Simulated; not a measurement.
# V2Mn2O8, r2SCAN: a self-consistent calculation at fixed positions

Program: an electronic-structure code (development build), plane waves with its own PAW datasets. The cell is a known structure type with other elements put in, at an estimated volume. It was generated, and needn't be a real material.

## Input

Lengths are in Å, energies in eV and positions fractional. Keys for the starting density, mixing and convergence are left out.

```yaml
crystal:
  lattice:
    - [4.820302, 0.0, 0.0]
    - [0.0, 5.65303, 0.0]
    - [-0.245733, 0.0, 5.093528]
  atoms:
    - { symbol: V, position: [0.0, 0.16966, 0.25] }
    - { symbol: V, position: [0.0, 0.83034, 0.75] }
    - { symbol: Mn, position: [0.5, 0.6811, 0.25] }
    - { symbol: Mn, position: [0.5, 0.3189, 0.75] }
    - { symbol: O, position: [0.2078, 0.1056, 0.9375] }
    - { symbol: O, position: [0.7922, 0.1056, 0.5625] }
    - { symbol: O, position: [0.7922, 0.8944, 0.0625] }
    - { symbol: O, position: [0.2078, 0.8944, 0.4375] }
    - { symbol: O, position: [0.2595, 0.3712, 0.3881] }
    - { symbol: O, position: [0.7405, 0.3712, 0.1119] }
    - { symbol: O, position: [0.7405, 0.6288, 0.6119] }
    - { symbol: O, position: [0.2595, 0.6288, 0.8881] }
kpoints:
  mp_grid: { grid: [4, 3, 4], shift: [0.0, 0.5, 0.5] }
magnetization:
  spin_polarized: false
scf:
  occupations: { method: fermi_dirac, width: 0.0122 }
  lower_state_search: "off"
hamiltonian:
  pseudopotentials: { kind: paw }
  xc: r2scan
basis:
  ecutwfc: 500
```

## Result

- Free energy: -18188.9748 eV per cell, -1515.7479 eV per atom (its zero depends on the PAW datasets)
- Energy extrapolated to zero smearing: -18188.9714 eV per cell
- Valence electrons: 104
- k-points at the start of the run: 16
- Spin: not polarised

Electrons near each atom are the smooth valence density's integral over a sphere (radii in Å: V 1.40, Mn 1.40, O 0.95). The spheres may overlap, only waves up to 11 Å⁻¹ are summed, and the values aren't ionic charges.

| Atom | Electrons |
|---|---|
| V 1 | 13.29 |
| V 2 | 13.29 |
| Mn 3 | 14.07 |
| Mn 4 | 14.07 |
| O 5 | 5.63 |
| O 6 | 5.63 |
| O 7 | 5.63 |
| O 8 | 5.63 |
| O 9 | 5.62 |
| O 10 | 5.62 |
| O 11 | 5.62 |
| O 12 | 5.62 |

Long-wave Fourier components of the smooth valence density, as the integral over the cell of the density times exp(-iG·r), in electrons:

| h k l | d, Å | Re | Im |
|---|---|---|---|
| 0 1 0 | 5.653 | 1.82 | 0.00 |
| 1 0 0 | 4.815 | 0.09 | 0.00 |
| 0 1 1 | 3.784 | -0.14 | 0.00 |
| 0 1 -1 | 3.784 | 0.14 | 0.00 |
| 1 1 0 | 3.665 | 23.1 | 0.00 |
| 1 -1 0 | 3.665 | 23.1 | 0.00 |
| 1 1 -1 | 3.028 | 31.2 | 0.00 |
| 1 -1 -1 | 3.028 | -31.2 | 0.00 |
| 1 1 1 | 2.925 | -30.5 | 0.00 |
| 1 -1 1 | 2.925 | 30.5 | 0.00 |
| 0 2 0 | 2.826 | -17.8 | 0.00 |
| 0 0 2 | 2.547 | -18.9 | 0.00 |
| 0 2 1 | 2.471 | -9.97 | 0.00 |
| 0 2 -1 | 2.471 | 9.97 | 0.00 |

This state isn't known to be the ground state. Spin polarisation was switched off, and a magnetic state may lie much lower.
